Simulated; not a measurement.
# Pr2, a composed functional: a self-consistent calculation at fixed positions

Program: an electronic-structure code (development build), plane waves with its own PAW datasets. The cell is a known structure type with other elements put in, at an estimated volume. It was generated, and needn't be a real material.

## Input

Lengths are in Å, energies in eV and positions fractional. Keys for the starting density, mixing and convergence are left out.

```yaml
crystal:
  lattice:
    - [3.705048, 0.0, 0.0]
    - [-1.852524, 3.208667, 0.0]
    - [0.0, 0.0, 5.847883]
  atoms:
    - { symbol: Pr, position: [0.3333, 0.6667, 0.25] }
    - { symbol: Pr, position: [0.6666, 0.3333, 0.75] }
kpoints:
  mp_grid: { grid: [6, 6, 3], shift: [0.0, 0.0, 0.0] }
magnetization:
  spin_polarized: false
scf:
  occupations: { method: gaussian, width: 0.0267 }
  lower_state_search: standard
hamiltonian:
  pseudopotentials: { kind: paw }
  xc: { exchange: r2scan, correlation: pbe }
basis:
  ecutwfc: 500
```

## Result

- Free energy: -13892.1651 eV per cell, -6946.0826 eV per atom (its zero depends on the PAW datasets)
- Energy extrapolated to zero smearing: -13892.1626 eV per cell
- Valence electrons: 26
- k-points at the start of the run: 26
- Spin: not polarised

Electrons near each atom are the smooth valence density's integral over a sphere (radii in Å: Pr 1.40). The spheres may overlap, only waves up to 11 Å⁻¹ are summed, and the values aren't ionic charges.

| Atom | Electrons |
|---|---|
| Pr 1 | 10.41 |
| Pr 2 | 10.41 |

Long-wave Fourier components of the smooth valence density, as its integral over the cell times exp(-iG·r), in electrons:

| h k l | d, Å | Re | Im |
|---|---|---|---|
| 0 1 0 | 3.209 | -6.03 | 0.00 |
| 1 0 0 | 3.209 | -6.03 | 0.00 |
| 1 -1 0 | 3.209 | -6.03 | 0.00 |
| 0 0 2 | 2.924 | -10.5 | 0.00 |
| 0 1 1 | 2.813 | 8.64 | 0.00 |
| 0 1 -1 | 2.813 | -8.64 | 0.00 |
| 1 0 1 | 2.813 | -8.64 | 0.00 |
| 1 0 -1 | 2.813 | 8.64 | 0.00 |
| 1 -1 1 | 2.813 | 8.64 | 0.00 |
| 1 -1 -1 | 2.813 | -8.64 | 0.00 |
| 0 1 2 | 2.161 | 3.09 | 0.00 |
| 0 1 -2 | 2.161 | 3.09 | 0.00 |
| 1 0 2 | 2.161 | 3.10 | 0.00 |
| 1 0 -2 | 2.161 | 3.10 | 0.00 |

This state isn't known to be the ground state.
